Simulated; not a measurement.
# NaV3, PBE: a self-consistent calculation at fixed positions

Program: an electronic-structure code (development build), plane waves with its own PAW datasets. The cell is a known structure type with other elements put in, at an estimated volume. It was generated, and needn't be a real material.

## Input

Lengths are in Å, energies in eV and positions fractional. Keys for the starting density, mixing and convergence are left out.

```yaml
crystal:
  lattice:
    - [4.854631, 0.0, 0.0]
    - [0.0, 4.854631, 0.0]
    - [0.0, 0.0, 4.854631]
  atoms:
    - { symbol: Na, position: [0.0, 0.0, 0.0] }
    - { symbol: V, position: [0.5, 0.0, 0.5] }
    - { symbol: V, position: [0.0, 0.5, 0.5] }
    - { symbol: V, position: [0.5, 0.5, 0.0] }
kpoints:
  mp_grid: { grid: [4, 4, 4], shift: [0.5, 0.5, 0.5] }
magnetization:
  spin_polarized: false
scf:
  occupations: { method: fermi_dirac }
  lower_state_search: "off"
hamiltonian:
  pseudopotentials: { kind: paw }
  xc: pbe
basis:
  ecutwfc: 420
```

## Result

- Free energy: -10214.6536 eV per cell, -2553.6634 eV per atom (its zero depends on the PAW datasets)
- Energy extrapolated to zero smearing: -10214.4158 eV per cell
- Valence electrons: 48
- k-points at the start of the run: 4
- Spin: not polarised

Electrons near each atom are the smooth valence density's integral over a sphere (radii in Å: Na 1.40, V 1.40). The spheres may overlap, only waves up to 11 Å⁻¹ are summed, and the values aren't ionic charges.

| Atom | Electrons |
|---|---|
| Na 1 | 8.30 |
| V 2 | 11.46 |
| V 3 | 11.46 |
| V 4 | 11.46 |

Long-wave Fourier components of the smooth valence density, as its integral over the cell times exp(-iG·r), in electrons:

| h k l | d, Å | Re | Im |
|---|---|---|---|
| 0 0 1 | 4.855 | -2.89 | 0.00 |
| 0 1 0 | 4.855 | -2.89 | 0.00 |
| 1 0 0 | 4.855 | -2.89 | 0.00 |
| 0 1 1 | 3.433 | -1.92 | 0.00 |
| 0 1 -1 | 3.433 | -1.92 | 0.00 |
| 1 0 1 | 3.433 | -1.92 | 0.00 |
| 1 0 -1 | 3.433 | -1.92 | 0.00 |
| 1 1 0 | 3.433 | -1.92 | 0.00 |
| 1 -1 0 | 3.433 | -1.92 | 0.00 |
| 1 1 1 | 2.803 | 29.9 | 0.00 |
| 1 1 -1 | 2.803 | 29.9 | 0.00 |
| 1 -1 1 | 2.803 | 29.9 | 0.00 |
| 1 -1 -1 | 2.803 | 29.9 | 0.00 |
| 0 0 2 | 2.427 | 26.9 | 0.00 |

This state isn't known to be the ground state.
